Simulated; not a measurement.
# AsC2O2SH7, a composed functional: a self-consistent calculation at fixed positions

Program: an electronic-structure code (development build), plane waves with its own PAW datasets. The system is an isolated atom, molecule or cluster in a periodic box.

## Input

Lengths are in Å, energies in eV and positions fractional. Keys for the starting density, mixing and convergence are left out.

```yaml
crystal:
  lattice:
    - [12.413615, 0.0, 0.0]
    - [0.0, 12.534165, 0.0]
    - [0.0, 0.0, 12.423467]
  atoms:
    - { symbol: As, position: [0.372868629, 0.541750339, 0.550796288] }
    - { symbol: C, position: [0.386057807, 0.392188692, 0.575686549] }
    - { symbol: C, position: [0.443855442, 0.542769183, 0.411911813] }
    - { symbol: O, position: [0.484463068, 0.596921265, 0.633251845] }
    - { symbol: O, position: [0.523419632, 0.462467871, 0.40880631] }
    - { symbol: S, position: [0.645845543, 0.523787884, 0.455427505] }
    - { symbol: H, position: [0.350107724, 0.370134382, 0.65016993] }
    - { symbol: H, position: [0.350988711, 0.346740488, 0.509867435] }
    - { symbol: H, position: [0.466078543, 0.365111497, 0.570125109] }
    - { symbol: H, position: [0.388330437, 0.528240205, 0.34983007] }
    - { symbol: H, position: [0.473119552, 0.617521243, 0.399468066] }
    - { symbol: H, position: [0.509101742, 0.653259512, 0.603520039] }
    - { symbol: H, position: [0.649892276, 0.484418802, 0.547462844] }
kpoints:
  mp_grid: { grid: [1, 1, 1], shift: [0.0, 0.0, 0.0] }
magnetization:
  spin_polarized: false
scf:
  occupations: { method: fermi_dirac, width: 0.0101 }
  lower_state_search: "off"
hamiltonian:
  pseudopotentials: { kind: paw }
  xc: { exchange: { slater: 0.81, rpbe: 0.19 }, correlation: lda }
basis:
  ecutwfc: 420
```

## Result

- Free energy: -7393.8925 eV per cell, -568.7610 eV per atom (its zero depends on the PAW datasets)
- Energy extrapolated to zero smearing: -7393.8925 eV per cell
- Valence electrons: 48
- k-points at the start of the run: 1
- Spin: not polarised

Electrons near each atom are the smooth valence density's integral over a sphere (radii in Å: As 1.40, C 1.06, O 0.95, S 1.32, H 0.66). The spheres may overlap, only waves up to 11 Å⁻¹ are summed, and the values aren't ionic charges.

| Atom | Electrons |
|---|---|
| As 1 | 14.72 |
| C 2 | 4.58 |
| C 3 | 4.81 |
| O 4 | 5.94 |
| O 5 | 5.77 |
| S 6 | 5.66 |
| H 7 | 0.89 |
| H 8 | 0.86 |
| H 9 | 0.91 |
| H 10 | 0.92 |
| H 11 | 0.97 |
| H 12 | 1.40 |
| H 13 | 0.86 |

Long-wave Fourier components of the smooth valence density, as the integral over the cell of the density times exp(-iG·r), in electrons:

| h k l | d, Å | Re | Im |
|---|---|---|---|
| 0 1 0 | 12.534 | -42.1 | 4.52 |
| 0 0 1 | 12.424 | -40.4 | 4.75 |
| 1 0 0 | 12.414 | -37.2 | -11.2 |
| 0 1 1 | 8.824 | 33.9 | -6.43 |
| 0 1 -1 | 8.824 | 37.3 | -0.32 |
| 1 1 0 | 8.820 | 32.9 | 5.31 |
| 1 -1 0 | 8.820 | 32.2 | 13.4 |
| 1 0 1 | 8.781 | 36.6 | 6.20 |
| 1 0 -1 | 8.781 | 25.0 | 12.9 |
| 1 1 1 | 7.192 | -30.4 | -3.62 |
| 1 1 -1 | 7.192 | -24.5 | -6.73 |
| 1 -1 1 | 7.192 | -33.6 | -8.50 |
| 1 -1 -1 | 7.192 | -19.8 | -13.3 |
| 0 2 0 | 6.267 | 28.1 | -8.54 |

This state isn't known to be the ground state.
